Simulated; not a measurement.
# HfAs2O6, a composed functional: a self-consistent calculation at fixed positions

Program: an electronic-structure code (development build), plane waves with its own PAW datasets. The cell is a known structure type with other elements put in, at an estimated volume. It was generated, and needn't be a real material.

## Input

Lengths are in Å, energies in eV and positions fractional. Keys for the starting density, mixing and convergence are left out.

```yaml
crystal:
  lattice:
    - [4.818862, 0.0, 0.0]
    - [-2.409431, 4.173259, 0.0]
    - [0.0, 0.0, 4.857897]
  atoms:
    - { symbol: Hf, position: [0.0, 0.0, 0.0] }
    - { symbol: As, position: [0.3333, 0.6667, 0.5] }
    - { symbol: As, position: [0.6667, 0.3333, 0.5] }
    - { symbol: O, position: [0.6243, 0.0, 0.2913] }
    - { symbol: O, position: [0.0, 0.6243, 0.2913] }
    - { symbol: O, position: [0.3757, 0.3757, 0.2913] }
    - { symbol: O, position: [0.0, 0.3757, 0.7087] }
    - { symbol: O, position: [0.3757, 0.0, 0.7087] }
    - { symbol: O, position: [0.6243, 0.6243, 0.7087] }
kpoints:
  mp_grid: { grid: [3, 3, 2], shift: [0, 0, 0] }
magnetization:
  spin_polarized: false
scf:
  occupations: { method: fermi_dirac }
hamiltonian:
  pseudopotentials: { kind: paw }
  xc:
    exchange: hjs_pbesol
    correlation: pbesol
    exx: { coeff: 0.275, omega: 0.167 }
basis:
  ecutwfc: 420
```

## Result

The hybrid ran on the mesh above. Its free energy and density were then corrected to a 4×4×4 mesh, by adding the change that a PBEsol run showed between the two meshes.

- Free energy: -28663.0816 eV per cell, -3184.7868 eV per atom (its zero depends on the PAW datasets)
- Valence electrons: 92
- k-points at the start of the run: 8
- Spin: not polarised

Electrons near each atom are the smooth valence density's integral over a sphere (radii in Å: Hf 1.40, As 1.40, O 0.95). The spheres may overlap, only waves up to 11 Å⁻¹ are summed, and the values aren't ionic charges.

| Atom | Electrons |
|---|---|
| Hf 1 | 23.76 |
| As 2 | 16.48 |
| As 3 | 16.48 |
| O 4 | 5.87 |
| O 5 | 5.87 |
| O 6 | 5.87 |
| O 7 | 5.87 |
| O 8 | 5.87 |
| O 9 | 5.87 |

Long-wave Fourier components of the smooth valence density, as its integral over the cell times exp(-iG·r), in electrons:

| h k l | d, Å | Re | Im |
|---|---|---|---|
| 0 0 1 | 4.858 | -11.3 | 0.00 |
| 1 0 0 | 4.173 | 4.46 | 0.00 |
| 0 1 0 | 4.173 | 4.46 | 0.00 |
| 1 -1 0 | 4.173 | 4.45 | 0.00 |
| 1 0 1 | 3.166 | 29.0 | 0.00 |
| 1 0 -1 | 3.166 | 29.0 | 0.00 |
| 0 1 1 | 3.166 | 29.0 | 0.00 |
| 0 1 -1 | 3.166 | 29.0 | 0.00 |
| 1 -1 1 | 3.166 | 29.0 | 0.00 |
| 1 -1 -1 | 3.166 | 29.0 | 0.00 |
| 0 0 2 | 2.429 | 12.1 | 0.00 |
| 1 1 0 | 2.409 | 20.8 | 0.00 |
| 2 -1 0 | 2.409 | 20.8 | 0.00 |
| 1 -2 0 | 2.409 | 20.8 | 0.00 |

This state isn't known to be the ground state.
